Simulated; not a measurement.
# Rb2Sn2, a composed functional: a self-consistent calculation at fixed positions

Program: an electronic-structure code (development build), plane waves with its own PAW datasets. The cell is a known structure type with other elements put in, at an estimated volume. It was generated, and needn't be a real material.

## Input

Lengths are in Å, energies in eV and positions fractional. Keys for the starting density, mixing and convergence are left out.

```yaml
crystal:
  lattice:
    - [5.5478, 0.0, 0.0]
    - [0.0, 5.5478, 0.0]
    - [0.0, 0.0, 4.74797]
  atoms:
    - { symbol: Rb, position: [0.5, 0.5, 0.0] }
    - { symbol: Sn, position: [0.0, 0.5, 0.5] }
    - { symbol: Sn, position: [0.5, 0.0, 0.5] }
    - { symbol: Rb, position: [0.0, 0.0, 0.0] }
kpoints:
  mp_grid: { grid: [2, 2, 3], shift: [0, 0, 0] }
magnetization:
  spin_polarized: false
scf:
  occupations: { method: gaussian, width: 0.0144 }
hamiltonian:
  pseudopotentials: { kind: paw }
  xc: { exchange: pbe, correlation: pbe, exx: { coeff: 0.405 } }
basis:
  ecutwfc: 420
```

## Result

The hybrid ran on the mesh above. Its free energy and density were then corrected to a 3×3×4 mesh, by adding the change that a PBE run showed between the two meshes.

- Free energy: -18599.9035 eV per cell, -4649.9759 eV per atom (its zero depends on the PAW datasets)
- Valence electrons: 46
- k-points at the start of the run: 6
- Spin: not polarised

Electrons near each atom are the smooth valence density's integral over a sphere (radii in Å: Rb 1.40, Sn 1.40). The spheres may overlap, only waves up to 11 Å⁻¹ are summed, and the values aren't ionic charges.

| Atom | Electrons |
|---|---|
| Rb 1 | 7.51 |
| Sn 2 | 12.04 |
| Sn 3 | 12.04 |
| Rb 4 | 7.51 |

Long-wave Fourier components of the smooth valence density, as the integral over the cell of the density times exp(-iG·r), in electrons:

| h k l | d, Å | Re | Im |
|---|---|---|---|
| 0 0 1 | 4.748 | -9.26 | 0.00 |
| 1 1 0 | 3.923 | -8.83 | 0.00 |
| 1 -1 0 | 3.923 | -8.83 | 0.00 |
| 1 1 1 | 3.024 | 24.6 | 0.00 |
| 1 1 -1 | 3.024 | 24.6 | 0.00 |
| 1 -1 1 | 3.024 | 24.6 | 0.00 |
| 1 -1 -1 | 3.024 | 24.6 | 0.00 |
| 0 2 0 | 2.774 | 22.6 | 0.00 |
| 2 0 0 | 2.774 | 22.6 | 0.00 |
| 0 2 1 | 2.395 | -7.06 | 0.00 |
| 0 2 -1 | 2.395 | -7.06 | 0.00 |
| 2 0 1 | 2.395 | -7.06 | 0.00 |
| 2 0 -1 | 2.395 | -7.06 | 0.00 |
| 0 0 2 | 2.374 | 18.6 | 0.00 |

This state isn't known to be the ground state.
